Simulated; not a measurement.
# Cu2FeC6N6, RPBE: a self-consistent calculation at fixed positions

Program: an electronic-structure code (development build), plane waves with its own PAW datasets. The cell is a slab in vacuum. It was generated, and needn't be a real material.

## Input

Lengths are in Å, energies in eV and positions fractional. Keys for the starting density, mixing and convergence are left out.

```yaml
crystal:
  lattice:
    - [6.827751, 0.0, 0.0]
    - [0.055129, -9.687177, 0.0]
    - [0.0, 0.0, 10.741208]
  atoms:
    - { symbol: Cu, position: [0.40677, 0.906369, 0.257833], spin: 1.0 }
    - { symbol: Cu, position: [0.909624, 0.656024, 0.259227], spin: 1.0 }
    - { symbol: Fe, position: [0.406255, 0.405441, 0.258883], spin: -4.0 }
    - { symbol: C, position: [0.597753, 0.407141, 0.137499] }
    - { symbol: C, position: [0.216625, 0.402942, 0.138396] }
    - { symbol: C, position: [0.715558, 0.904201, 0.060951] }
    - { symbol: C, position: [0.097351, 0.904364, 0.059636] }
    - { symbol: C, position: [0.408359, 0.217544, 0.257028] }
    - { symbol: C, position: [0.408762, 0.59759, 0.256887] }
    - { symbol: "N", position: [0.716448, 0.404562, 0.059176] }
    - { symbol: "N", position: [0.097712, 0.404497, 0.061486] }
    - { symbol: "N", position: [0.596496, 0.904225, 0.135469] }
    - { symbol: "N", position: [0.216269, 0.905938, 0.136132] }
    - { symbol: "N", position: [0.405113, 0.097004, 0.256075] }
    - { symbol: "N", position: [0.408446, 0.715481, 0.258121] }
kpoints:
  mp_grid: { grid: [3, 2, 1], shift: [0.5, 0.0, 0.0] }
magnetization:
  spin_polarized: true
scf:
  occupations: { method: fermi_dirac }
hamiltonian:
  pseudopotentials: { kind: paw }
  xc: rpbe
basis:
  ecutwfc: 420
```

## Result

- Free energy: -21557.4422 eV per cell, -1437.1628 eV per atom (its zero depends on the PAW datasets)
- Energy extrapolated to zero smearing: -21557.3142 eV per cell
- Valence electrons: 108
- k-points at the start of the run: 4
- Spin: collinear
- Total spin moment of the cell: about -1.6 μB

Electrons near each atom are the smooth valence density's integral over a sphere (radii in Å: Cu 1.40, Fe 1.40, C 1.06, N 1.02). The spheres may overlap, only waves up to 11 Å⁻¹ are summed, and the values aren't ionic charges. The spin moments are the program's own, from other spheres that don't overlap.

| Atom | Electrons | Spin moment, μB |
|---|---|---|
| Cu 1 | 19.69 | -0.32 |
| Cu 2 | 17.67 | 0.01 |
| Fe 3 | 16.87 | -0.43 |
| C 4 | 4.66 | 0.01 |
| C 5 | 4.72 | 0.01 |
| C 6 | 4.50 | -0.06 |
| C 7 | 4.44 | -0.06 |
| C 8 | 4.70 | 0.00 |
| C 9 | 4.79 | 0.00 |
| N 10 | 5.20 | -0.01 |
| N 11 | 5.23 | -0.01 |
| N 12 | 5.46 | -0.03 |
| N 13 | 5.43 | -0.04 |
| N 14 | 5.38 | -0.02 |
| N 15 | 5.46 | -0.01 |

Long-wave Fourier components of the smooth valence density, as its integral over the cell times exp(-iG·r), in electrons:

| h k l | d, Å | Re | Im |
|---|---|---|---|
| 0 0 1 | 10.741 | 24.4 | -88.9 |
| 0 1 0 | 9.687 | -6.93 | 17.0 |
| 0 1 1 | 7.194 | 17.1 | 4.72 |
| 0 1 -1 | 7.194 | -17.2 | -7.28 |
| 1 0 0 | 6.828 | -25.8 | -17.5 |
| 1 0 1 | 5.762 | -15.7 | 28.6 |
| 1 0 -1 | 5.762 | 20.8 | -25.1 |
| 1 1 0 | 5.596 | -17.9 | 1.58 |
| 1 -1 0 | 5.566 | -5.67 | -17.1 |
| 0 0 2 | 5.371 | -54.4 | -19.5 |
| 1 1 1 | 4.963 | 2.61 | 15.7 |
| 1 1 -1 | 4.963 | -1.87 | -18.9 |
| 1 -1 1 | 4.942 | -17.8 | 5.81 |
| 1 -1 -1 | 4.942 | 15.5 | -3.99 |

This state isn't known to be the ground state.
